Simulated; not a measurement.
# CrCs2F6, PBE: a self-consistent calculation at fixed positions

Program: an electronic-structure code (development build), plane waves with its own PAW datasets. The cell is a known structure type with other elements put in, then strained and with its atoms displaced. It was generated, and needn't be a real material.

## Input

Lengths are in Å, energies in eV and positions fractional. Keys for the starting density, mixing and convergence are left out.

```yaml
crystal:
  lattice:
    - [-0.083329, 4.549863, 4.490527]
    - [4.3331, 0.047089, 4.360109]
    - [4.333458, 4.419803, 0.046731]
  atoms:
    - { symbol: Cr, position: [0.998784, 0.997906, 0.005202] }
    - { symbol: Cs, position: [0.24257, 0.260755, 0.252454] }
    - { symbol: Cs, position: [0.750364, 0.756175, 0.746732] }
    - { symbol: F, position: [0.795045, 0.206055, 0.207062] }
    - { symbol: F, position: [0.207286, 0.791282, 0.204259] }
    - { symbol: F, position: [0.197564, 0.799681, 0.801723] }
    - { symbol: F, position: [0.801053, 0.20845, 0.788808] }
    - { symbol: F, position: [0.201646, 0.205971, 0.802121] }
    - { symbol: F, position: [0.795165, 0.801689, 0.19766] }
kpoints:
  mp_grid: { grid: [4, 4, 4], shift: [0.0, 0.0, 0.0] }
magnetization:
  spin_polarized: false
scf:
  occupations: { method: fermi_dirac }
  lower_state_search: "off"
hamiltonian:
  pseudopotentials: { kind: paw }
  xc: pbe
basis:
  ecutwfc: 420
```

## Result

- Free energy: -19576.6825 eV per cell, -2175.1869 eV per atom (its zero depends on the PAW datasets)
- Energy extrapolated to zero smearing: -19576.4942 eV per cell
- Valence electrons: 74
- k-points at the start of the run: 36
- Spin: not polarised

Electrons near each atom are the smooth valence density's integral over a sphere (radii in Å: Cr 1.40, Cs 1.40, F 0.96). The spheres may overlap, only waves up to 11 Å⁻¹ are summed, and the values aren't ionic charges.

| Atom | Electrons |
|---|---|
| Cr 1 | 15.84 |
| Cs 2 | 6.71 |
| Cs 3 | 6.70 |
| F 4 | 6.73 |
| F 5 | 6.72 |
| F 6 | 6.74 |
| F 7 | 6.71 |
| F 8 | 6.72 |
| F 9 | 6.74 |

Long-wave Fourier components of the smooth valence density, as its integral over the cell times exp(-iG·r), in electrons:

| h k l | d, Å | Re | Im |
|---|---|---|---|
| 1 0 0 | 5.226 | 23.5 | 0.13 |
| 1 1 1 | 5.096 | 22.6 | -0.30 |
| 0 0 1 | 5.027 | 22.7 | -0.39 |
| 0 1 0 | 5.026 | 22.3 | -0.04 |
| 1 0 1 | 4.458 | 15.1 | -0.41 |
| 1 1 0 | 4.399 | 15.5 | 0.44 |
| 0 1 1 | 4.374 | 15.5 | 0.77 |
| 2 1 1 | 3.195 | 8.61 | 0.24 |
| 1 -1 0 | 3.151 | 8.41 | 0.71 |
| 1 0 -1 | 3.131 | 8.78 | -0.59 |
| 1 1 2 | 3.094 | 8.10 | -0.43 |
| 1 2 1 | 3.073 | 8.03 | 0.19 |
| 0 1 -1 | 3.071 | 8.06 | 0.60 |
| 2 0 1 | 2.729 | 6.47 | 0.19 |

This state isn't known to be the ground state.
